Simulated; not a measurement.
# Fe2Zr5, r2SCAN: a self-consistent calculation at fixed positions

Program: an electronic-structure code (development build), plane waves with its own PAW datasets. The cell is a crystal's, with a point defect. It was generated, and needn't be a real material.

## Input

Lengths are in Å, energies in eV and positions fractional. Keys for the starting density, mixing and convergence are left out.

```yaml
crystal:
  lattice:
    - [3.320365, -0.011765, 0.051736]
    - [1.679606, -5.650581, 0.075802]
    - [-0.137479, 0.08037, -8.848435]
  atoms:
    - { symbol: Fe, position: [0.750801, 0.482826, 0.745352] }
    - { symbol: Fe, position: [0.229679, 0.516696, 0.249735] }
    - { symbol: Zr, position: [0.565185, 0.864784, 0.252887] }
    - { symbol: Zr, position: [0.132213, 0.713746, 0.942148] }
    - { symbol: Zr, position: [0.847402, 0.292803, 0.445822] }
    - { symbol: Zr, position: [0.861515, 0.277618, 0.056189] }
    - { symbol: Zr, position: [0.135687, 0.718189, 0.556893] }
kpoints:
  mp_grid: { grid: [6, 3, 2], shift: [0.5, 0.0, 0.0] }
magnetization:
  spin_polarized: false
scf:
  occupations: { method: fermi_dirac }
  lower_state_search: "off"
hamiltonian:
  pseudopotentials: { kind: paw }
  xc: r2scan
basis:
  ecutwfc: 500
```

## Result

- Free energy: -29943.7129 eV per cell, -4277.6733 eV per atom (its zero depends on the PAW datasets)
- Energy extrapolated to zero smearing: -29943.5800 eV per cell
- Valence electrons: 92
- k-points at the start of the run: 18
- Spin: not polarised

Electrons near each atom are the smooth valence density's integral over a sphere (radii in Å: Fe 1.40, Zr 1.40). The spheres may overlap, only waves up to 11 Å⁻¹ are summed, and the values aren't ionic charges.

| Atom | Electrons |
|---|---|
| Fe 1 | 15.58 |
| Fe 2 | 15.94 |
| Zr 3 | 10.04 |
| Zr 4 | 9.95 |
| Zr 5 | 9.97 |
| Zr 6 | 9.94 |
| Zr 7 | 9.97 |

Long-wave Fourier components of the smooth valence density, as its integral over the cell times exp(-iG·r), in electrons:

| h k l | d, Å | Re | Im |
|---|---|---|---|
| 0 0 1 | 8.844 | -0.69 | -10.7 |
| 0 1 0 | 5.644 | -30.8 | 7.23 |
| 0 1 -1 | 4.796 | 3.14 | 5.59 |
| 0 1 1 | 4.720 | -1.43 | -6.09 |
| 0 0 2 | 4.422 | -10.2 | -0.63 |
| 0 1 -2 | 3.511 | 16.0 | -5.78 |
| 0 1 2 | 3.451 | 15.0 | -4.87 |
| 1 1 0 | 3.190 | 10.4 | -2.05 |
| 1 0 0 | 3.179 | 11.5 | 3.07 |
| 1 1 -1 | 3.035 | -14.2 | -5.88 |
| 1 0 -1 | 3.015 | 14.9 | -4.70 |
| 1 0 1 | 2.968 | -13.7 | 3.33 |
| 1 1 1 | 2.968 | 13.8 | 6.88 |
| 0 0 3 | 2.948 | 0.95 | 5.76 |

This state isn't known to be the ground state.
